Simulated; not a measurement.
# ZrRb2Cl6, a composed functional: a self-consistent calculation at fixed positions

Program: an electronic-structure code (development build), plane waves with its own PAW datasets. The cell is a slab in vacuum. It was generated, and needn't be a real material.

## Input

Lengths are in Å, energies in eV and positions fractional. Keys for the starting density, mixing and convergence are left out.

```yaml
crystal:
  lattice:
    - [7.053185, 0.0, 0.0]
    - [3.353195, 6.387201, 0.0]
    - [0.0, 0.0, 15.505675]
  atoms:
    - { symbol: Zr, position: [0.233622, 0.327593, 0.338016] }
    - { symbol: Rb, position: [0.318034, 0.242331, 0.03914] }
    - { symbol: Rb, position: [0.912802, 0.015615, 0.236593] }
    - { symbol: Cl, position: [0.820868, 0.24207, 0.037855] }
    - { symbol: Cl, position: [0.303208, 0.832695, 0.046228] }
    - { symbol: Cl, position: [0.457808, 0.966684, 0.22985] }
    - { symbol: Cl, position: [0.976397, 0.440708, 0.237624] }
    - { symbol: Cl, position: [0.474298, 0.456303, 0.246951] }
    - { symbol: Cl, position: [0.835008, 0.839722, 0.04164] }
kpoints:
  mp_grid: { grid: [3, 3, 1], shift: [0.5, 0.0, 0.0] }
magnetization:
  spin_polarized: false
scf:
  occupations: { method: fermi_dirac }
  lower_state_search: "off"
hamiltonian:
  pseudopotentials: { kind: paw }
  xc:
    exchange: { pbe: { weight: 1.0, kappa: 0.975, mu: 0.2214 } }
    correlation: pbe
basis:
  ecutwfc: 420
```

## Result

- Free energy: -17223.3886 eV per cell, -1913.7098 eV per atom (its zero depends on the PAW datasets)
- Energy extrapolated to zero smearing: -17223.1497 eV per cell
- Valence electrons: 72
- k-points at the start of the run: 5
- Spin: not polarised

Electrons near each atom are the smooth valence density's integral over a sphere (radii in Å: Zr 1.40, Rb 1.40, Cl 1.28). The spheres may overlap, only waves up to 11 Å⁻¹ are summed, and the values aren't ionic charges.

| Atom | Electrons |
|---|---|
| Zr 1 | 9.93 |
| Rb 2 | 7.45 |
| Rb 3 | 7.44 |
| Cl 4 | 6.04 |
| Cl 5 | 6.07 |
| Cl 6 | 6.11 |
| Cl 7 | 6.27 |
| Cl 8 | 6.13 |
| Cl 9 | 6.02 |

Long-wave Fourier components of the smooth valence density, as its integral over the cell times exp(-iG·r), in electrons:

| h k l | d, Å | Re | Im |
|---|---|---|---|
| 0 0 1 | 15.506 | 24.9 | -46.2 |
| 0 0 2 | 7.753 | -7.69 | -8.35 |
| 0 1 0 | 6.387 | 4.11 | -14.5 |
| 1 0 0 | 6.245 | 1.77 | -9.08 |
| 1 1 0 | 6.103 | -7.22 | 4.42 |
| 0 1 1 | 5.906 | -0.91 | 1.97 |
| 0 1 -1 | 5.906 | 20.4 | 1.21 |
| 1 0 1 | 5.793 | -6.27 | 2.75 |
| 1 0 -1 | 5.793 | 6.95 | 4.59 |
| 1 1 1 | 5.679 | 7.43 | 4.92 |
| 1 1 -1 | 5.679 | 1.36 | -6.94 |
| 0 0 3 | 5.169 | 20.4 | 5.70 |
| 0 1 2 | 4.930 | 11.8 | -4.33 |
| 0 1 -2 | 4.930 | -0.04 | 12.4 |

This state isn't known to be the ground state.
